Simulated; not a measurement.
# In3Os3Sm3, r2SCAN: a self-consistent calculation at fixed positions

Program: an electronic-structure code (development build), plane waves with its own PAW datasets. The cell is a known structure type with other elements put in, at an estimated volume. It was generated, and needn't be a real material.

## Input

Lengths are in Å, energies in eV and positions fractional. Keys for the starting density, mixing and convergence are left out.

```yaml
crystal:
  lattice:
    - [3.739196, 6.476473, 0.0]
    - [-3.739196, 6.476473, 0.0]
    - [0.0, 0.0, 3.958838]
  atoms:
    - { symbol: In, position: [0.74758, 0.25242, 0.0] }
    - { symbol: In, position: [0.25242, 0.0, 0.0] }
    - { symbol: In, position: [0.0, 0.74758, 0.0] }
    - { symbol: Os, position: [0.0, 0.0, 0.5] }
    - { symbol: Os, position: [0.3333, 0.3334, 0.0] }
    - { symbol: Os, position: [0.6667, 0.6666, 0.0] }
    - { symbol: Sm, position: [0.40915, 0.59085, 0.5] }
    - { symbol: Sm, position: [0.59085, 0.0, 0.5] }
    - { symbol: Sm, position: [0.0, 0.40915, 0.5] }
kpoints:
  mp_grid: { grid: [3, 3, 5], shift: [0.0, 0.0, 0.5] }
magnetization:
  spin_polarized: false
scf:
  occupations: { method: gaussian, width: 0.0125 }
  lower_state_search: standard
hamiltonian:
  pseudopotentials: { kind: paw }
  xc: r2scan
basis:
  ecutwfc: 500
```

## Result

- Free energy: -75788.6269 eV per cell, -8420.9585 eV per atom (its zero depends on the PAW datasets)
- Energy extrapolated to zero smearing: -75788.6258 eV per cell
- Valence electrons: 135
- k-points at the start of the run: 23 (the crystal's symmetry wasn't imposed)
- Spin: not polarised

Electrons near each atom are the smooth valence density's integral over a sphere (radii in Å: In 1.40, Os 1.40, Sm 1.40). The spheres may overlap, only waves up to 11 Å⁻¹ are summed, and the values aren't ionic charges.

| Atom | Electrons |
|---|---|
| In 1 | 11.70 |
| In 2 | 11.70 |
| In 3 | 11.70 |
| Os 4 | 14.99 |
| Os 5 | 14.87 |
| Os 6 | 14.87 |
| Sm 7 | 13.80 |
| Sm 8 | 13.80 |
| Sm 9 | 13.80 |

Long-wave Fourier components of the smooth valence density, as its integral over the cell times exp(-iG·r), in electrons:

| h k l | d, Å | Re | Im |
|---|---|---|---|
| 0 1 0 | 6.476 | 1.65 | 0.00 |
| 1 0 0 | 6.476 | 1.67 | 0.00 |
| 1 1 0 | 6.476 | 1.67 | 0.00 |
| 0 0 1 | 3.959 | 6.73 | 0.00 |
| 1 -1 0 | 3.739 | 10.9 | 2.57 |
| 1 2 0 | 3.739 | 10.9 | 2.57 |
| 2 1 0 | 3.739 | 10.9 | -2.57 |
| 0 1 1 | 3.378 | -5.87 | 0.00 |
| 0 1 -1 | 3.378 | -5.87 | 0.00 |
| 1 0 1 | 3.378 | -5.86 | 0.00 |
| 1 0 -1 | 3.378 | -5.86 | 0.00 |
| 1 1 1 | 3.378 | -5.86 | 0.00 |
| 1 1 -1 | 3.378 | -5.86 | 0.00 |
| 0 2 0 | 3.238 | 8.95 | 0.00 |

This state isn't known to be the ground state.
